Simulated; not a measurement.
# NdB6, PBE: a self-consistent calculation at fixed positions

Program: an electronic-structure code (development build), plane waves with its own PAW datasets. The cell matches entry 2311004 of the Crystallography Open Database, at 1.019 times its volume per atom.

## Input

Lengths are in Å, energies in eV and positions fractional. Keys for the starting density, mixing and convergence are left out.

```yaml
crystal:
  lattice:
    - [4.15432216, 0.0, 0.0]
    - [0.0, 4.15432216, 0.0]
    - [0.0, 0.0, 4.15432216]
  atoms:
    - { symbol: Nd, position: [0.0, 0.0, 0.0], spin: 0.45 }
    - { symbol: B, position: [0.207, 0.5, 0.5], spin: 0.6 }
    - { symbol: B, position: [0.5, 0.207, 0.5], spin: 0.6 }
    - { symbol: B, position: [0.793, 0.5, 0.5], spin: 0.6 }
    - { symbol: B, position: [0.5, 0.793, 0.5], spin: 0.6 }
    - { symbol: B, position: [0.5, 0.5, 0.207], spin: 0.6 }
    - { symbol: B, position: [0.5, 0.5, 0.793], spin: 0.6 }
kpoints:
  mp_grid: { grid: [4, 4, 4], shift: [0.0, 0.0, 0.0] }
magnetization:
  spin_polarized: true
scf:
  occupations: { method: fermi_dirac, width: 0.0654 }
hamiltonian:
  pseudopotentials: { kind: paw }
  xc: pbe
basis:
  ecutwfc: 420
```

## Result

- Free energy: -8269.9516 eV per cell, -1181.4217 eV per atom (its zero depends on the PAW datasets)
- Energy extrapolated to zero smearing: -8269.9193 eV per cell
- Valence electrons: 32
- k-points at the start of the run: 36 (the crystal's symmetry wasn't imposed)
- Spin: collinear
- Total spin moment of the cell: about 3.5 μB

Electrons near each atom are the smooth valence density's integral over a sphere (radii in Å: Nd 1.40, B 1.15). The spheres may overlap, only waves up to 11 Å⁻¹ are summed, and the values aren't ionic charges. The spin moments are the program's own, from other spheres that don't overlap.

| Atom | Electrons | Spin moment, μB |
|---|---|---|
| Nd 1 | 11.51 | 3.37 |
| B 2 | 3.64 | 0.00 |
| B 3 | 3.64 | 0.00 |
| B 4 | 3.64 | 0.00 |
| B 5 | 3.64 | 0.00 |
| B 6 | 3.64 | 0.00 |
| B 7 | 3.64 | 0.00 |

Long-wave Fourier components of the smooth valence density, as its integral over the cell times exp(-iG·r), in electrons:

| h k l | d, Å | Re | Im |
|---|---|---|---|
| 0 0 1 | 4.154 | 1.96 | 0.00 |
| 0 1 0 | 4.154 | 1.96 | 0.00 |
| 1 0 0 | 4.154 | 1.96 | 0.00 |
| 0 1 1 | 2.938 | 7.71 | 0.00 |
| 0 1 -1 | 2.938 | 7.71 | 0.00 |
| 1 0 1 | 2.938 | 7.71 | 0.00 |
| 1 0 -1 | 2.938 | 7.71 | 0.00 |
| 1 1 0 | 2.938 | 7.71 | 0.00 |
| 1 -1 0 | 2.938 | 7.71 | 0.00 |
| 1 1 1 | 2.398 | 6.33 | 0.00 |
| 1 1 -1 | 2.398 | 6.33 | 0.00 |
| 1 -1 1 | 2.398 | 6.33 | 0.00 |
| 1 -1 -1 | 2.398 | 6.33 | 0.00 |
| 0 0 2 | 2.077 | 4.98 | 0.00 |

This state isn't known to be the ground state. An open f shell has many self-consistent states, and a run often ends in a higher one.
